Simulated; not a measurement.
# Zr4Cr8, PBE: a self-consistent calculation at fixed positions

Program: an electronic-structure code (development build), plane waves with its own PAW datasets. The cell is a slab in vacuum. It was generated, and needn't be a real material.

## Input

Lengths are in Å, energies in eV and positions fractional. Keys for the starting density, mixing and convergence are left out.

```yaml
crystal:
  lattice:
    - [7.151322, 0.0, 0.0]
    - [-0.230389, -4.969306, 0.0]
    - [0.0, 0.0, 17.44202]
  atoms:
    - { symbol: Zr, position: [0.363884, 0.381532, 0.102786] }
    - { symbol: Zr, position: [0.883547, 0.897841, 0.239109] }
    - { symbol: Zr, position: [0.627482, 0.89276, 0.102489] }
    - { symbol: Zr, position: [0.132565, 0.384774, 0.244025] }
    - { symbol: Cr, position: [0.002446, 0.64012, 0.096967] }
    - { symbol: Cr, position: [0.497765, 0.140094, 0.241652] }
    - { symbol: Cr, position: [0.007145, 0.125427, 0.099421] }
    - { symbol: Cr, position: [0.516414, 0.658703, 0.233243] }
    - { symbol: Cr, position: [0.751066, 0.374713, 0.034408] }
    - { symbol: Cr, position: [0.247393, 0.888921, 0.167008] }
    - { symbol: Cr, position: [0.251095, 0.868245, 0.03702] }
    - { symbol: Cr, position: [0.752003, 0.391997, 0.168898] }
kpoints:
  mp_grid: { grid: [3, 4, 1], shift: [0.0, 0.5, 0.0] }
magnetization:
  spin_polarized: false
scf:
  occupations: { method: methfessel_paxton, width: 0.0287 }
  lower_state_search: "off"
hamiltonian:
  pseudopotentials: { kind: paw }
  xc: pbe
basis:
  ecutwfc: 420
```

## Result

- Free energy: -43745.1261 eV per cell, -3645.4272 eV per atom (its zero depends on the PAW datasets)
- Energy extrapolated to zero smearing: -43745.1254 eV per cell
- Valence electrons: 160
- k-points at the start of the run: 6
- Spin: not polarised

Electrons near each atom are the smooth valence density's integral over a sphere (radii in Å: Zr 1.40, Cr 1.40). The spheres may overlap, only waves up to 11 Å⁻¹ are summed, and the values aren't ionic charges.

| Atom | Electrons |
|---|---|
| Zr 1 | 10.18 |
| Zr 2 | 10.13 |
| Zr 3 | 10.19 |
| Zr 4 | 10.08 |
| Cr 5 | 13.82 |
| Cr 6 | 13.44 |
| Cr 7 | 13.74 |
| Cr 8 | 13.55 |
| Cr 9 | 13.36 |
| Cr 10 | 13.88 |
| Cr 11 | 13.53 |
| Cr 12 | 13.74 |

Long-wave Fourier components of the smooth valence density, as the integral over the cell of the density times exp(-iG·r), in electrons:

| h k l | d, Å | Re | Im |
|---|---|---|---|
| 0 0 1 | 17.442 | 85.2 | -111 |
| 0 0 2 | 8.721 | -22.8 | -86.9 |
| 1 0 0 | 7.144 | 1.01 | -0.74 |
| 1 0 1 | 6.611 | 8.55 | 3.60 |
| 1 0 -1 | 6.611 | 9.35 | -5.03 |
| 0 0 3 | 5.814 | -28.7 | -13.9 |
| 1 0 2 | 5.526 | 14.3 | -9.62 |
| 1 0 -2 | 5.526 | 16.3 | 8.14 |
| 0 1 0 | 4.969 | 2.36 | 1.06 |
| 0 1 1 | 4.779 | 1.13 | -0.83 |
| 0 1 -1 | 4.779 | -0.02 | 3.72 |
| 1 0 3 | 4.509 | -1.31 | -21.8 |
| 1 0 -3 | 4.509 | 2.81 | 21.7 |
| 0 0 4 | 4.361 | 8.91 | -9.86 |

This state isn't known to be the ground state. Spin polarisation was switched off, and a magnetic state may lie much lower.
